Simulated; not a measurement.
# I4Tl2Ag2, PBE: a self-consistent calculation at fixed positions

Program: an electronic-structure code (development build), plane waves with its own PAW datasets. The cell is strained, with displaced atoms. It was generated, and needn't be a real material.

## Input

Lengths are in Å, energies in eV and positions fractional. Keys for the starting density, mixing and convergence are left out.

```yaml
crystal:
  lattice:
    - [-4.237623, 4.234019, 3.890727]
    - [4.232173, -4.233817, 3.884572]
    - [4.237497, 4.233691, -3.890507]
  atoms:
    - { symbol: I, position: [0.630831, 0.173155, 0.866392] }
    - { symbol: I, position: [0.178396, 0.312401, 0.494625] }
    - { symbol: I, position: [0.362006, 0.864151, 0.160483] }
    - { symbol: I, position: [0.803233, 0.688833, 0.511149] }
    - { symbol: Tl, position: [0.233273, 0.209769, 0.977531] }
    - { symbol: Tl, position: [0.741527, 0.755937, 0.99281] }
    - { symbol: Ag, position: [0.312947, 0.756365, 0.505246] }
    - { symbol: Ag, position: [0.723473, 0.252191, 0.494149] }
kpoints:
  mp_grid: { grid: [3, 3, 3], shift: [0.0, 0.5, 0.0] }
magnetization:
  spin_polarized: false
scf:
  occupations: { method: fermi_dirac }
  lower_state_search: "off"
hamiltonian:
  pseudopotentials: { kind: paw }
  xc: pbe
basis:
  ecutwfc: 420
```

## Result

- Free energy: -68124.1345 eV per cell, -8515.5168 eV per atom (its zero depends on the PAW datasets)
- Energy extrapolated to zero smearing: -68124.1345 eV per cell
- Valence electrons: 132
- k-points at the start of the run: 14
- Spin: not polarised

Electrons near each atom are the smooth valence density's integral over a sphere (radii in Å: I 1.40, Tl 1.40, Ag 1.40). The spheres may overlap, only waves up to 11 Å⁻¹ are summed, and the values aren't ionic charges.

| Atom | Electrons |
|---|---|
| I 1 | 15.11 |
| I 2 | 15.07 |
| I 3 | 15.14 |
| I 4 | 15.08 |
| Tl 5 | 11.14 |
| Tl 6 | 11.11 |
| Ag 7 | 17.96 |
| Ag 8 | 17.98 |

Long-wave Fourier components of the smooth valence density, as its integral over the cell times exp(-iG·r), in electrons:

| h k l | d, Å | Re | Im |
|---|---|---|---|
| 1 -1 0 | 5.988 | -19.2 | -0.52 |
| 0 0 1 | 5.988 | -24.3 | 0.97 |
| 1 0 -1 | 5.732 | 3.65 | -1.08 |
| 1 0 0 | 5.727 | -16.9 | 1.31 |
| 0 1 -1 | 5.727 | 5.95 | 0.47 |
| 0 1 0 | 5.724 | 8.74 | -1.57 |
| 1 -1 -1 | 4.235 | 10.9 | -10.3 |
| 1 -1 1 | 4.234 | 17.2 | -2.74 |
| 1 1 -1 | 3.888 | 1.73 | 3.98 |
| 2 -1 -1 | 3.407 | -36.9 | -0.36 |
| 1 0 -2 | 3.407 | 19.3 | 5.24 |
| 2 -1 0 | 3.406 | 49.7 | 2.23 |
| 0 1 -2 | 3.405 | -32.6 | -1.45 |
| 1 0 1 | 3.404 | -22.2 | 0.21 |

This state isn't known to be the ground state.
